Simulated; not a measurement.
# PdO, PBEsol with spin-orbit coupling: a self-consistent calculation at fixed positions

Program: an electronic-structure code (development build), plane waves with its own PAW datasets. The cell matches entry 1011329 of the Crystallography Open Database, at 1.035 times its volume per atom.

## Input

Lengths are in Å, energies in eV and positions fractional. Keys for the starting density, mixing and convergence are left out.

```yaml
crystal:
  lattice:
    - [3.034997, 0.0, 0.0]
    - [0.0, 3.034997, 0.0]
    - [0.0, 0.0, 5.260661]
  atoms:
    - { symbol: Pd, position: [0.0, 0.0, 0.0], spin: 1, spin_axis: [0.0, 0.0, 1.0] }
    - { symbol: O, position: [0.5, 0.5, 0.5] }
kpoints:
  mp_grid: { grid: [6, 6, 4], shift: [0.5, 0.5, 0.0] }
magnetization:
  noncollinear: true
  spin_orbit: true
scf:
  occupations: { method: fermi_dirac }
hamiltonian:
  pseudopotentials: { kind: paw_fr }
  xc: pbesol
basis:
  ecutwfc: 420
```

## Result

- Free energy: -7462.3098 eV per cell, -3731.1549 eV per atom (its zero depends on the PAW datasets)
- Energy extrapolated to zero smearing: -7462.2406 eV per cell
- Valence electrons: 24
- k-points at the start of the run: 18
- Spin: spinor wavefunctions
- Total spin moment of the cell: about (0.0, 0.0, 1.9) μB

Electrons near each atom are the smooth valence density's integral over a sphere (radii in Å: Pd 1.40, O 0.95). The spheres may overlap, only waves up to 11 Å⁻¹ are summed, and the values aren't ionic charges. The spin moments are the program's own, under a smooth weight round each atom that overlaps its neighbours', so an atom can show some of a neighbour's spin and they needn't add up to the total.

| Atom | Electrons | Spin moment (x, y, z), μB |
|---|---|---|
| Pd 1 | 16.71 | 0.00, 0.00, 0.40 |
| O 2 | 5.06 | 0.00, 0.00, 1.44 |

Long-wave Fourier components of the smooth valence density, as the integral over the cell of the density times exp(-iG·r), in electrons:

| h k l | d, Å | Re | Im |
|---|---|---|---|
| 0 0 1 | 5.261 | 9.90 | 0.00 |
| 0 1 0 | 3.035 | 7.37 | 0.00 |
| 1 0 0 | 3.035 | 7.37 | 0.00 |
| 0 0 2 | 2.630 | 14.3 | 0.00 |
| 0 1 1 | 2.629 | 14.2 | 0.00 |
| 0 1 -1 | 2.629 | 14.2 | 0.00 |
| 1 0 1 | 2.629 | 14.2 | 0.00 |
| 1 0 -1 | 2.629 | 14.2 | 0.00 |
| 1 1 0 | 2.146 | 11.3 | 0.00 |
| 1 -1 0 | 2.146 | 11.3 | 0.00 |
| 0 1 2 | 1.988 | 4.69 | 0.00 |
| 0 1 -2 | 1.988 | 4.69 | 0.00 |
| 1 0 2 | 1.988 | 4.69 | 0.00 |
| 1 0 -2 | 1.988 | 4.69 | 0.00 |

This state isn't known to be the ground state.
